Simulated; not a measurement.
# Pt2Ga2, r2SCAN: a self-consistent calculation at fixed positions

Program: an electronic-structure code (development build), plane waves with its own PAW datasets. The cell is a known structure type with other elements put in, at an estimated volume. It was generated, and needn't be a real material.

## Input

Lengths are in Å, energies in eV and positions fractional. Keys for the starting density, mixing and convergence are left out.

```yaml
crystal:
  lattice:
    - [1.9353, 3.352034, 0.0]
    - [-1.9353, 3.352034, 0.0]
    - [0.0, 0.0, 4.677456]
  atoms:
    - { symbol: Pt, position: [0.0, 0.0, 0.0] }
    - { symbol: Pt, position: [0.0, 0.0, 0.5] }
    - { symbol: Ga, position: [0.33333, 0.33334, 0.25] }
    - { symbol: Ga, position: [0.66666, 0.66667, 0.75] }
kpoints:
  mp_grid: { grid: [5, 5, 4], shift: [0.0, 0.0, 0.0] }
magnetization:
  spin_polarized: false
scf:
  occupations: { method: fermi_dirac }
  lower_state_search: "off"
hamiltonian:
  pseudopotentials: { kind: paw }
  xc: r2scan
basis:
  ecutwfc: 500
```

## Result

- Free energy: -32654.6469 eV per cell, -8163.6617 eV per atom (its zero depends on the PAW datasets)
- Energy extrapolated to zero smearing: -32654.6200 eV per cell
- Valence electrons: 62
- k-points at the start of the run: 15
- Spin: not polarised

Electrons near each atom are the smooth valence density's integral over a sphere (radii in Å: Pt 1.40, Ga 1.40). The spheres may overlap, only waves up to 11 Å⁻¹ are summed, and the values aren't ionic charges.

| Atom | Electrons |
|---|---|
| Pt 1 | 17.75 |
| Pt 2 | 17.75 |
| Ga 3 | 12.48 |
| Ga 4 | 12.48 |

Long-wave Fourier components of the smooth valence density, as the integral over the cell of the density times exp(-iG·r), in electrons:

| h k l | d, Å | Re | Im |
|---|---|---|---|
| 1 1 0 | 3.352 | 14.3 | 0.00 |
| 0 1 0 | 3.352 | 14.3 | 0.00 |
| 1 0 0 | 3.352 | 14.3 | 0.00 |
| 0 1 1 | 2.725 | -14.8 | 0.00 |
| 0 1 -1 | 2.725 | 14.8 | 0.00 |
| 1 0 1 | 2.725 | -14.8 | 0.00 |
| 1 0 -1 | 2.725 | 14.8 | 0.00 |
| 1 1 1 | 2.725 | 14.8 | 0.00 |
| 1 1 -1 | 2.725 | -14.8 | 0.00 |
| 0 0 2 | 2.339 | 0.66 | 0.00 |
| 1 2 0 | 1.935 | 25.4 | 0.00 |
| 2 1 0 | 1.935 | 25.4 | 0.00 |
| 1 -1 0 | 1.935 | 25.4 | 0.00 |
| 0 1 2 | 1.918 | 18.5 | 0.00 |

This state isn't known to be the ground state.
